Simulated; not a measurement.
# Ge2Zn2Na4, HSE06: a self-consistent calculation at fixed positions

Program: an electronic-structure code (development build), plane waves with its own PAW datasets. The cell is strained, with displaced atoms. It was generated, and needn't be a real material.

## Input

Lengths are in Å, energies in eV and positions fractional. Keys for the starting density, mixing and convergence are left out.

```yaml
crystal:
  lattice:
    - [4.669762, 3.866562, 0.02703]
    - [4.583116, -3.759218, 0.02775]
    - [-0.032778, 0.000533, -5.681359]
  atoms:
    - { symbol: Ge, position: [0.787418, 0.222952, 0.730608] }
    - { symbol: Ge, position: [0.240149, 0.78623, 0.220217] }
    - { symbol: Zn, position: [0.487821, 0.508885, 0.997431] }
    - { symbol: Zn, position: [0.504092, 0.455707, 0.547802] }
    - { symbol: Na, position: [0.316148, 0.040218, 0.730069] }
    - { symbol: Na, position: [0.698174, 0.95454, 0.246096] }
    - { symbol: Na, position: [0.044499, 0.327621, 0.262683] }
    - { symbol: Na, position: [0.989886, 0.643792, 0.725212] }
kpoints:
  mp_grid: { grid: [2, 2, 2], shift: [0, 0, 0] }
magnetization:
  spin_polarized: false
scf:
  occupations: { method: fermi_dirac }
hamiltonian:
  pseudopotentials: { kind: paw }
  xc: hse06
basis:
  ecutwfc: 420
```

## Result

The hybrid ran on the mesh above. Its free energy and density were then corrected to a 3×3×3 mesh, by adding the change that a PBE run showed between the two meshes.

- Free energy: -21176.1321 eV per cell, -2647.0165 eV per atom (its zero depends on the PAW datasets)
- Valence electrons: 88
- k-points at the start of the run: 8
- Spin: not polarised

Electrons near each atom are the smooth valence density's integral over a sphere (radii in Å: Ge 1.40, Zn 1.40, Na 1.40). The spheres may overlap, only waves up to 11 Å⁻¹ are summed, and the values aren't ionic charges.

| Atom | Electrons |
|---|---|
| Ge 1 | 12.91 |
| Ge 2 | 12.80 |
| Zn 3 | 11.19 |
| Zn 4 | 11.25 |
| Na 5 | 8.23 |
| Na 6 | 8.22 |
| Na 7 | 8.24 |
| Na 8 | 8.23 |

Long-wave Fourier components of the smooth valence density, as its integral over the cell times exp(-iG·r), in electrons:

| h k l | d, Å | Re | Im |
|---|---|---|---|
| 1 0 0 | 5.951 | -7.81 | -2.30 |
| 0 1 0 | 5.818 | -9.29 | -2.99 |
| 0 0 1 | 5.681 | -1.40 | 3.29 |
| 1 1 0 | 4.625 | 23.9 | 0.50 |
| 1 0 -1 | 4.124 | 9.05 | -1.84 |
| 1 0 1 | 4.095 | -12.9 | -4.84 |
| 0 1 -1 | 4.080 | -14.7 | 11.0 |
| 0 1 1 | 4.049 | 14.1 | 1.82 |
| 1 -1 0 | 3.812 | -9.50 | 0.85 |
| 1 1 -1 | 3.608 | 3.62 | -4.80 |
| 1 1 1 | 3.567 | 2.22 | 1.17 |
| 1 -1 1 | 3.166 | 20.6 | 3.66 |
| 1 -1 -1 | 3.165 | -18.8 | 4.43 |
| 2 0 0 | 2.975 | 1.11 | 2.20 |

This state isn't known to be the ground state.
